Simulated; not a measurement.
# F6Cs2Mn, PBE: a self-consistent calculation at fixed positions

Program: an electronic-structure code (development build), plane waves with its own PAW datasets. The cell is a known structure type with other elements put in, then strained and with its atoms displaced. It was generated, and needn't be a real material.

## Input

Lengths are in Å, energies in eV and positions fractional. Keys for the starting density, mixing and convergence are left out.

```yaml
crystal:
  lattice:
    - [-3.192509, 3.110269, 4.483356]
    - [3.103524, -3.121211, 4.428133]
    - [3.185434, 3.114137, -4.491098]
  atoms:
    - { symbol: F, position: [0.207803, 0.215405, 0.030536] }
    - { symbol: F, position: [0.796816, 0.793798, 0.009618] }
    - { symbol: F, position: [0.181499, 0.209238, 0.393937] }
    - { symbol: F, position: [0.211966, 0.832135, 0.034659] }
    - { symbol: F, position: [0.847178, 0.815091, 0.645465] }
    - { symbol: F, position: [0.782933, 0.206666, 0.961075] }
    - { symbol: Cs, position: [0.767017, 0.243094, 0.509744] }
    - { symbol: Cs, position: [0.256413, 0.77106, 0.507743] }
    - { symbol: Mn, position: [0.015226, 0.008351, 0.024792] }
kpoints:
  mp_grid: { grid: [4, 4, 4], shift: [0.0, 0.5, 0.5] }
magnetization:
  spin_polarized: false
scf:
  occupations: { method: fermi_dirac }
  lower_state_search: "off"
hamiltonian:
  pseudopotentials: { kind: paw }
  xc: pbe
basis:
  ecutwfc: 420
```

## Result

- Free energy: -20095.4384 eV per cell, -2232.8265 eV per atom (its zero depends on the PAW datasets)
- Energy extrapolated to zero smearing: -20095.2361 eV per cell
- Valence electrons: 75
- k-points at the start of the run: 32
- Spin: not polarised

Electrons near each atom are the smooth valence density's integral over a sphere (radii in Å: F 0.96, Cs 1.40, Mn 1.40). The spheres may overlap, only waves up to 11 Å⁻¹ are summed, and the values aren't ionic charges.

| Atom | Electrons |
|---|---|
| F 1 | 6.75 |
| F 2 | 6.70 |
| F 3 | 6.81 |
| F 4 | 6.81 |
| F 5 | 6.79 |
| F 6 | 6.69 |
| Cs 7 | 6.70 |
| Cs 8 | 6.70 |
| Mn 9 | 18.16 |

Long-wave Fourier components of the smooth valence density, as its integral over the cell times exp(-iG·r), in electrons:

| h k l | d, Å | Re | Im |
|---|---|---|---|
| 1 0 -1 | 5.187 | 26.0 | 1.48 |
| 0 1 -1 | 5.109 | 23.3 | 1.58 |
| 1 0 0 | 5.097 | 25.9 | -1.68 |
| 0 1 0 | 5.090 | 26.0 | -1.77 |
| 1 1 -1 | 4.455 | 16.3 | -2.16 |
| 1 -1 0 | 4.429 | 16.5 | -1.62 |
| 0 0 1 | 4.418 | 17.6 | -1.61 |
| 1 1 -2 | 3.162 | 10.5 | -2.35 |
| 2 0 -1 | 3.160 | 10.0 | -2.64 |
| 1 -1 -1 | 3.144 | 11.4 | 0.97 |
| 0 2 -1 | 3.122 | 9.12 | 1.75 |
| 1 1 0 | 3.113 | 10.7 | -1.80 |
| 1 -1 1 | 3.112 | 11.2 | -4.54 |
| 2 1 -2 | 2.707 | 8.32 | -1.55 |

This state isn't known to be the ground state.
